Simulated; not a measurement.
# N4Zn4Li4, r2SCAN: a self-consistent calculation at fixed positions

Program: an electronic-structure code (development build), plane waves with its own PAW datasets. The cell is a slab in vacuum. It was generated, and needn't be a real material.

## Input

Lengths are in Å, energies in eV and positions fractional. Keys for the starting density, mixing and convergence are left out.

```yaml
crystal:
  lattice:
    - [3.355653, 0.0, 0.0]
    - [1.676362, 2.934753, 0.0]
    - [0.0, 0.0, 27.57123003]
  atoms:
    - { symbol: "N", position: [0.975896, 0.001928, 0.30829238] }
    - { symbol: "N", position: [0.341399, 0.410407, 0.41195006] }
    - { symbol: "N", position: [0.734471, 0.737994, 0.51067535] }
    - { symbol: "N", position: [0.065993, 0.050042, 0.62040227] }
    - { symbol: Zn, position: [0.136788, 0.027105, 0.39115888] }
    - { symbol: Zn, position: [0.465598, 0.389879, 0.48911397] }
    - { symbol: Zn, position: [0.743942, 0.675322, 0.58740423] }
    - { symbol: Zn, position: [0.030849, 0.112759, 0.69170763] }
    - { symbol: Li, position: [0.337443, 0.389555, 0.33224437] }
    - { symbol: Li, position: [0.731288, 0.609984, 0.44044047] }
    - { symbol: Li, position: [0.055014, 0.025288, 0.54536153] }
    - { symbol: Li, position: [0.329403, 0.337527, 0.63698131] }
kpoints:
  mp_grid: { grid: [6, 6, 1], shift: [0.0, 0.5, 0.0] }
magnetization:
  spin_polarized: false
scf:
  occupations: { method: fermi_dirac }
  lower_state_search: "off"
hamiltonian:
  pseudopotentials: { kind: paw }
  xc: r2scan
efield:
  axis: 3
  dipole_correction: true
  amplitude: 0.036
basis:
  ecutwfc: 500
```

## Result

- Free energy: -15658.4399 eV per cell, -1304.8700 eV per atom (its zero depends on the PAW datasets)
- Energy extrapolated to zero smearing: -15658.3598 eV per cell
- Valence electrons: 80
- k-points at the start of the run: 18
- Spin: not polarised

Electrons near each atom are the smooth valence density's integral over a sphere (radii in Å: N 1.02, Zn 1.40, Li 1.40). The spheres may overlap, only waves up to 11 Å⁻¹ are summed, and the values aren't ionic charges.

| Atom | Electrons |
|---|---|
| N 1 | 4.35 |
| N 2 | 4.99 |
| N 3 | 4.95 |
| N 4 | 4.96 |
| Zn 5 | 12.01 |
| Zn 6 | 11.99 |
| Zn 7 | 11.72 |
| Zn 8 | 11.18 |
| Li 9 | 3.47 |
| Li 10 | 4.47 |
| Li 11 | 3.84 |
| Li 12 | 4.42 |

Long-wave Fourier components of the smooth valence density, as its integral over the cell times exp(-iG·r), in electrons:

| h k l | d, Å | Re | Im |
|---|---|---|---|
| 0 0 1 | 27.571 | -59.2 | 4.89 |
| 0 0 2 | 13.786 | 16.9 | -3.07 |
| 0 0 3 | 9.190 | 10.3 | -3.07 |
| 0 0 4 | 6.893 | -9.67 | 5.46 |
| 0 0 5 | 5.514 | -0.92 | -1.22 |
| 0 0 6 | 4.595 | 2.34 | -3.89 |
| 0 0 7 | 3.939 | 2.34 | 3.24 |
| 0 0 8 | 3.446 | 1.89 | 2.38 |
| 0 0 9 | 3.063 | -17.3 | -6.52 |
| 0 1 0 | 2.935 | 5.60 | -6.07 |
| 0 1 1 | 2.918 | 1.28 | 3.16 |
| 0 1 -1 | 2.918 | 0.98 | 0.28 |
| 1 0 0 | 2.914 | 8.89 | -3.66 |
| 1 1 0 | 2.913 | 9.06 | -9.08 |

This state isn't known to be the ground state.
